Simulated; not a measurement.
# TmF2H, r2SCAN: a self-consistent calculation at fixed positions

Program: an electronic-structure code (development build), plane waves with its own PAW datasets. The cell is a known structure type with other elements put in, at an estimated volume. It was generated, and needn't be a real material.

## Input

Lengths are in Å, energies in eV and positions fractional. Keys for the starting density, mixing and convergence are left out.

```yaml
crystal:
  lattice:
    - [3.355799, 0.0, 0.0]
    - [-1.677899, 2.906209, 0.0]
    - [-1.677899, 0.968732, 5.159444]
  atoms:
    - { symbol: Tm, position: [0.0, 0.0, 0.0] }
    - { symbol: F, position: [0.4051, 0.5949, 0.2153] }
    - { symbol: F, position: [0.5949, 0.4051, 0.7847] }
    - { symbol: H, position: [0.5, 0.5, 0.5] }
kpoints:
  mp_grid: { grid: [6, 6, 4], shift: [0.0, 0.0, 0.0] }
magnetization:
  spin_polarized: false
scf:
  occupations: { method: fermi_dirac }
  lower_state_search: "off"
hamiltonian:
  pseudopotentials: { kind: paw }
  xc: r2scan
basis:
  ecutwfc: 500
```

## Result

- Free energy: -14558.7221 eV per cell, -3639.6805 eV per atom (its zero depends on the PAW datasets)
- Energy extrapolated to zero smearing: -14558.5840 eV per cell
- Valence electrons: 38
- k-points at the start of the run: 47
- Spin: not polarised

Electrons near each atom are the smooth valence density's integral over a sphere (radii in Å: Tm 1.40, F 0.96, H 0.66). The spheres may overlap, only waves up to 11 Å⁻¹ are summed, and the values aren't ionic charges.

| Atom | Electrons |
|---|---|
| Tm 1 | 21.21 |
| F 2 | 6.79 |
| F 3 | 6.79 |
| H 4 | 0.51 |

Long-wave Fourier components of the smooth valence density, as its integral over the cell times exp(-iG·r), in electrons:

| h k l | d, Å | Re | Im |
|---|---|---|---|
| 0 0 1 | 5.159 | 21.6 | 0.00 |
| 0 1 0 | 2.856 | 6.16 | 0.00 |
| 1 0 0 | 2.856 | 6.16 | 0.00 |
| 1 -1 -1 | 2.856 | 6.16 | 0.00 |
| 0 1 1 | 2.721 | 19.3 | 0.00 |
| 1 0 -1 | 2.721 | 19.3 | 0.00 |
| 1 -1 0 | 2.721 | 19.3 | 0.00 |
| 0 0 2 | 2.580 | 6.11 | 0.00 |
| 0 1 -1 | 2.324 | 7.10 | 0.00 |
| 1 0 1 | 2.324 | 7.10 | 0.00 |
| 1 -1 -2 | 2.324 | 7.10 | 0.00 |
| 0 1 2 | 2.119 | 20.6 | 0.00 |
| 1 0 -2 | 2.119 | 20.6 | 0.00 |
| 1 -1 1 | 2.119 | 20.6 | 0.00 |

This state isn't known to be the ground state.
